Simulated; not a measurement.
# Ta2P2, PBE: a self-consistent calculation at fixed positions

Program: an electronic-structure code (development build), plane waves with its own PAW datasets. The cell is strained, with displaced atoms. It was generated, and needn't be a real material.

## Input

Lengths are in Å, energies in eV and positions fractional. Keys for the starting density, mixing and convergence are left out.

```yaml
crystal:
  lattice:
    - [0.004586, 3.363948, -0.005775]
    - [3.390265, 0.004586, -0.005579]
    - [1.706966, 1.694143, -5.775357]
  atoms:
    - { symbol: Ta, position: [0.997131, 0.022234, 0.984737] }
    - { symbol: Ta, position: [0.736745, 0.227671, 0.506239] }
    - { symbol: P, position: [0.50382, 0.493698, 0.005052] }
    - { symbol: P, position: [0.267424, 0.742299, 0.50396] }
kpoints:
  mp_grid: { grid: [6, 6, 3], shift: [0.5, 0.0, 0.5] }
magnetization:
  spin_polarized: false
scf:
  occupations: { method: methfessel_paxton, width: 0.2929 }
  lower_state_search: "off"
hamiltonian:
  pseudopotentials: { kind: paw }
  xc: pbe
basis:
  ecutwfc: 420
```

## Result

- Free energy: -21376.2213 eV per cell, -5344.0553 eV per atom (its zero depends on the PAW datasets)
- Energy extrapolated to zero smearing: -21376.2191 eV per cell
- Valence electrons: 36
- k-points at the start of the run: 54
- Spin: not polarised

Electrons near each atom are the smooth valence density's integral over a sphere (radii in Å: Ta 1.40, P 1.39). The spheres may overlap, only waves up to 11 Å⁻¹ are summed, and the values aren't ionic charges.

| Atom | Electrons |
|---|---|
| Ta 1 | 11.46 |
| Ta 2 | 11.48 |
| P 3 | 5.12 |
| P 4 | 5.15 |

Long-wave Fourier components of the smooth valence density, as its integral over the cell times exp(-iG·r), in electrons:

| h k l | d, Å | Re | Im |
|---|---|---|---|
| 0 0 1 | 5.770 | -0.05 | 1.41 |
| 0 1 1 | 3.256 | 4.40 | 4.69 |
| 0 1 0 | 3.250 | 5.95 | -6.13 |
| 1 0 1 | 3.232 | 5.64 | -4.13 |
| 1 0 0 | 3.227 | 4.19 | 5.24 |
| 0 0 2 | 2.885 | 15.7 | 0.51 |
| 0 1 2 | 2.547 | 4.41 | -3.80 |
| 0 1 -1 | 2.539 | 3.06 | 2.67 |
| 1 0 2 | 2.537 | 3.72 | 5.31 |
| 1 0 -1 | 2.528 | 4.82 | -4.41 |
| 1 1 1 | 2.391 | 0.09 | -0.92 |
| 1 -1 0 | 2.385 | -0.05 | 1.08 |
| 1 1 2 | 2.213 | 9.46 | 0.78 |
| 1 1 0 | 2.205 | 9.34 | 0.37 |

This state isn't known to be the ground state.
